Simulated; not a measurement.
# Pt2Ba2, PBE: a self-consistent calculation at fixed positions

Program: an electronic-structure code (development build), plane waves with its own PAW datasets. The cell is disordered. It was generated, and needn't be a real material.

## Input

Lengths are in Å, energies in eV and positions fractional. Keys for the starting density, mixing and convergence are left out.

```yaml
crystal:
  lattice:
    - [4.921645, -0.100634, 0.266144]
    - [0.015537, 5.158965, 0.375192]
    - [0.394265, 0.604302, 4.851638]
  atoms:
    - { symbol: Pt, position: [0.667267, 0.277226, 0.571883] }
    - { symbol: Pt, position: [0.634047, 0.879526, 0.081063] }
    - { symbol: Ba, position: [0.012775, 0.783967, 0.559544] }
    - { symbol: Ba, position: [0.290526, 0.369611, 0.106002] }
kpoints:
  mp_grid: { grid: [4, 4, 4], shift: [0.0, 0.0, 0.0] }
magnetization:
  spin_polarized: false
scf:
  occupations: { method: fermi_dirac }
  lower_state_search: "off"
hamiltonian:
  pseudopotentials: { kind: paw }
  xc: pbe
basis:
  ecutwfc: 420
```

## Result

- Free energy: -36946.8066 eV per cell, -9236.7016 eV per atom (its zero depends on the PAW datasets)
- Energy extrapolated to zero smearing: -36946.7768 eV per cell
- Valence electrons: 56
- k-points at the start of the run: 36
- Spin: not polarised

Electrons near each atom are the smooth valence density's integral over a sphere (radii in Å: Pt 1.40, Ba 1.40). The spheres may overlap, only waves up to 11 Å⁻¹ are summed, and the values aren't ionic charges.

| Atom | Electrons |
|---|---|
| Pt 1 | 16.87 |
| Pt 2 | 16.87 |
| Ba 3 | 7.45 |
| Ba 4 | 7.46 |

Long-wave Fourier components of the smooth valence density, as the integral over the cell of the density times exp(-iG·r), in electrons:

| h k l | d, Å | Re | Im |
|---|---|---|---|
| 0 1 0 | 5.069 | 5.28 | -2.87 |
| 1 0 0 | 4.883 | -12.6 | 17.5 |
| 0 0 1 | 4.766 | -1.31 | -2.36 |
| 0 1 1 | 3.877 | 12.9 | 9.12 |
| 1 0 1 | 3.670 | -9.86 | -1.06 |
| 1 -1 0 | 3.590 | -4.74 | 2.22 |
| 1 1 0 | 3.449 | -1.73 | 12.8 |
| 1 0 -1 | 3.200 | -3.52 | -7.37 |
| 0 1 -1 | 3.172 | 0.55 | 14.4 |
| 1 1 1 | 3.163 | -22.7 | 8.35 |
| 1 -1 -1 | 2.924 | -0.79 | 24.8 |
| 1 -1 1 | 2.813 | 18.9 | 13.7 |
| 0 2 0 | 2.535 | -10.4 | 15.4 |
| 1 1 -1 | 2.530 | -16.6 | -11.8 |

This state isn't known to be the ground state.
